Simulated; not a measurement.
# TiF3Tl, PBE +U: a self-consistent calculation at fixed positions

Program: an electronic-structure code (development build), plane waves with its own PAW datasets. The cell is a known structure type with other elements put in, at an estimated volume. It was generated, and needn't be a real material.

## Input

Lengths are in Å, energies in eV and positions fractional. Keys for the starting density, mixing and convergence are left out.

```yaml
crystal:
  lattice:
    - [4.44808557, 0.0, 0.0]
    - [0.0, 4.44808557, 0.0]
    - [0.0, 0.0, 4.44808557]
  atoms:
    - { symbol: Ti, position: [0.0, 0.0, 0.0], spin: 1.0 }
    - { symbol: F, position: [0.5, 0.0, 0.0] }
    - { symbol: F, position: [0.0, 0.5, 0.0] }
    - { symbol: F, position: [0.0, 0.0, 0.5] }
    - { symbol: Tl, position: [0.5, 0.5, 0.5] }
kpoints:
  mp_grid: { grid: [4, 4, 4], shift: [0.5, 0.5, 0.5] }
magnetization:
  spin_polarized: true
scf:
  occupations: { method: fermi_dirac }
hamiltonian:
  pseudopotentials: { kind: paw }
  xc: pbe
  hubbard:
    sites: [{ species: Ti, l: d, u_eff: 3.38 }]
    projectors: all-electron-ortho-atomic
basis:
  ecutwfc: 420
```

## Result

- Free energy: -16371.2500 eV per cell, -3274.2500 eV per atom (its zero depends on the PAW datasets)
- Energy extrapolated to zero smearing: -16371.2497 eV per cell
- Valence electrons: 46
- k-points at the start of the run: 32 (the crystal's symmetry wasn't imposed)
- Spin: collinear
- Total spin moment of the cell: about 2.0 μB

Electrons near each atom are the smooth valence density's integral over a sphere (radii in Å: Ti 1.40, F 0.96, Tl 1.40). The spheres may overlap, only waves up to 11 Å⁻¹ are summed, and the values aren't ionic charges. The spin moments are the program's own, from other spheres that don't overlap.

| Atom | Electrons | Spin moment, μB |
|---|---|---|
| Ti 1 | 10.67 | 1.46 |
| F 2 | 6.69 | 0.01 |
| F 3 | 6.69 | 0.01 |
| F 4 | 6.69 | 0.01 |
| Tl 5 | 11.08 | 0.00 |

Eigenvalues of the Hubbard occupation matrices (spin up; spin down):

- Ti 1 3d: 0.04 0.09 0.09 0.99 0.99; 0.03 0.03 0.03 0.08 0.08

Long-wave Fourier components of the smooth valence density, as its integral over the cell times exp(-iG·r), in electrons:

| h k l | d, Å | Re | Im |
|---|---|---|---|
| 0 0 1 | 4.448 | 6.14 | 0.00 |
| 0 1 0 | 4.448 | 6.14 | 0.00 |
| 1 0 0 | 4.448 | 6.14 | 0.00 |
| 0 1 1 | 3.145 | 9.21 | 0.00 |
| 0 1 -1 | 3.145 | 9.10 | 0.00 |
| 1 0 1 | 3.145 | 9.10 | 0.00 |
| 1 0 -1 | 3.145 | 9.21 | 0.00 |
| 1 1 0 | 3.145 | 9.10 | 0.00 |
| 1 -1 0 | 3.145 | 9.21 | 0.00 |
| 1 1 1 | 2.568 | -14.3 | 0.00 |
| 1 1 -1 | 2.568 | -14.3 | 0.00 |
| 1 -1 1 | 2.568 | -14.3 | 0.00 |
| 1 -1 -1 | 2.568 | -14.3 | 0.00 |
| 0 0 2 | 2.224 | 23.6 | 0.00 |

This state isn't known to be the ground state.
